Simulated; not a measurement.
# PtLa, a composed functional: a self-consistent calculation at fixed positions

Program: an electronic-structure code (development build), plane waves with its own PAW datasets. The cell is a known structure type with other elements put in, then strained and with its atoms displaced. It was generated, and needn't be a real material.

## Input

Lengths are in Å, energies in eV and positions fractional. Keys for the starting density, mixing and convergence are left out.

```yaml
crystal:
  lattice:
    - [-0.0299, 2.612607, 2.69948]
    - [2.722322, 0.033992, 2.635588]
    - [2.845907, 2.672301, -0.089593]
  atoms:
    - { symbol: Pt, position: [0.522691, 0.514616, 0.484169] }
    - { symbol: La, position: [0.001181, 0.031743, 0.989048] }
kpoints:
  mp_grid: { grid: [4, 4, 3], shift: [0, 0, 0] }
magnetization:
  spin_polarized: false
scf:
  occupations: { method: fermi_dirac }
hamiltonian:
  pseudopotentials: { kind: paw }
  xc:
    exchange: pbe
    correlation: pbe
    exx: { coeff: 0.219, omega: 0.186 }
basis:
  ecutwfc: 420
```

## Result

The hybrid ran on the mesh above. Its free energy and density were then corrected to a 6×6×6 mesh, by adding the change that a PBE run showed between the two meshes.

- Free energy: -18779.5497 eV per cell, -9389.7749 eV per atom (its zero depends on the PAW datasets)
- Valence electrons: 29
- k-points at the start of the run: 26
- Spin: not polarised

Electrons near each atom are the smooth valence density's integral over a sphere (radii in Å: Pt 1.40, La 1.40). The spheres may overlap, only waves up to 11 Å⁻¹ are summed, and the values aren't ionic charges.

| Atom | Electrons |
|---|---|
| Pt 1 | 17.53 |
| La 2 | 8.70 |

Long-wave Fourier components of the smooth valence density, as its integral over the cell times exp(-iG·r), in electrons:

| h k l | d, Å | Re | Im |
|---|---|---|---|
| 0 0 1 | 3.231 | -7.09 | -0.85 |
| 1 0 0 | 3.137 | -6.93 | 1.59 |
| 1 1 1 | 3.097 | -6.92 | 0.93 |
| 0 1 0 | 3.046 | -6.99 | 0.20 |
| 0 1 1 | 2.795 | 13.7 | -0.37 |
| 1 1 0 | 2.709 | 12.8 | -2.97 |
| 1 0 1 | 2.624 | 12.6 | -0.23 |
| 1 0 -1 | 2.001 | 7.57 | -1.64 |
| 1 1 2 | 1.946 | 7.25 | -0.30 |
| 1 2 1 | 1.893 | 6.62 | -1.65 |
| 0 1 -1 | 1.893 | 6.66 | -1.37 |
| 1 -1 0 | 1.881 | 6.68 | -0.10 |
| 2 1 1 | 1.877 | 6.43 | -1.70 |
| 0 1 2 | 1.715 | -4.01 | -0.53 |

This state isn't known to be the ground state.
